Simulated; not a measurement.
# S12Pd2Ta4, PBE: a self-consistent calculation at fixed positions

Program: an electronic-structure code (development build), plane waves with its own PAW datasets. The cell is strained, with displaced atoms. It was generated, and needn't be a real material.

## Input

Lengths are in Å, energies in eV and positions fractional. Keys for the starting density, mixing and convergence are left out.

```yaml
crystal:
  lattice:
    - [-0.044724, 6.740125, -0.100651]
    - [5.792168, -1.72531, 0.195301]
    - [-1.813198, 1.833992, -9.051607]
  atoms:
    - { symbol: S, position: [0.009254, 0.790018, 0.758283] }
    - { symbol: S, position: [0.51259, 0.77914, 0.757549] }
    - { symbol: S, position: [0.490163, 0.220226, 0.236667] }
    - { symbol: S, position: [0.991644, 0.224869, 0.23635] }
    - { symbol: Pd, position: [0.012026, 0.006584, 0.006167] }
    - { symbol: Pd, position: [0.502324, 0.997855, 0.999614] }
    - { symbol: S, position: [0.40358, 0.696027, 0.120261] }
    - { symbol: S, position: [0.896375, 0.67556, 0.124646] }
    - { symbol: S, position: [0.10278, 0.325641, 0.873354] }
    - { symbol: S, position: [0.603046, 0.299576, 0.872171] }
    - { symbol: Ta, position: [0.154762, 0.928994, 0.303216] }
    - { symbol: Ta, position: [0.659957, 0.935484, 0.29561] }
    - { symbol: Ta, position: [0.338619, 0.074689, 0.70712] }
    - { symbol: Ta, position: [0.844757, 0.079375, 0.709141] }
    - { symbol: S, position: [0.173478, 0.211971, 0.530384] }
    - { symbol: S, position: [0.665957, 0.22307, 0.539896] }
    - { symbol: S, position: [0.330753, 0.772055, 0.46313] }
    - { symbol: S, position: [0.824058, 0.776416, 0.460181] }
kpoints:
  mp_grid: { grid: [3, 3, 2], shift: [0.5, 0.0, 0.0] }
magnetization:
  spin_polarized: false
scf:
  occupations: { method: fermi_dirac }
  lower_state_search: "off"
hamiltonian:
  pseudopotentials: { kind: paw }
  xc: pbe
basis:
  ecutwfc: 420
```

## Result

- Free energy: -64513.4570 eV per cell, -3584.0809 eV per atom (its zero depends on the PAW datasets)
- Energy extrapolated to zero smearing: -64513.4393 eV per cell
- Valence electrons: 160
- k-points at the start of the run: 10
- Spin: not polarised

Electrons near each atom are the smooth valence density's integral over a sphere (radii in Å: S 1.32, Pd 1.40, Ta 1.40). The spheres may overlap, only waves up to 11 Å⁻¹ are summed, and the values aren't ionic charges.

| Atom | Electrons |
|---|---|
| S 1 | 5.47 |
| S 2 | 5.43 |
| S 3 | 5.46 |
| S 4 | 5.49 |
| Pd 5 | 17.51 |
| Pd 6 | 17.65 |
| S 7 | 5.46 |
| S 8 | 5.35 |
| S 9 | 5.40 |
| S 10 | 5.52 |
| Ta 11 | 11.23 |
| Ta 12 | 11.19 |
| Ta 13 | 11.23 |
| Ta 14 | 11.25 |
| S 15 | 5.49 |
| S 16 | 5.42 |
| S 17 | 5.40 |
| S 18 | 5.41 |

Long-wave Fourier components of the smooth valence density, as its integral over the cell times exp(-iG·r), in electrons:

| h k l | d, Å | Re | Im |
|---|---|---|---|
| 0 0 1 | 8.967 | 16.2 | -0.26 |
| 1 0 0 | 6.381 | 0.07 | -0.78 |
| 0 1 0 | 5.636 | 68.1 | -1.51 |
| 1 0 1 | 5.589 | 0.13 | -0.96 |
| 0 1 -1 | 5.342 | -2.41 | -0.41 |
| 1 -1 1 | 4.955 | -1.09 | 0.26 |
| 1 0 -1 | 4.881 | -0.49 | 0.32 |
| 1 -1 0 | 4.871 | -0.49 | -0.14 |
| 0 0 2 | 4.483 | -3.15 | 0.13 |
| 0 1 1 | 4.352 | 26.0 | -1.00 |
| 0 1 -2 | 3.969 | 4.49 | 0.79 |
| 1 -1 2 | 3.947 | -0.07 | -1.38 |
| 1 0 2 | 3.942 | -0.20 | -2.02 |
| 1 -1 -1 | 3.822 | -0.91 | 1.19 |

This state isn't known to be the ground state.
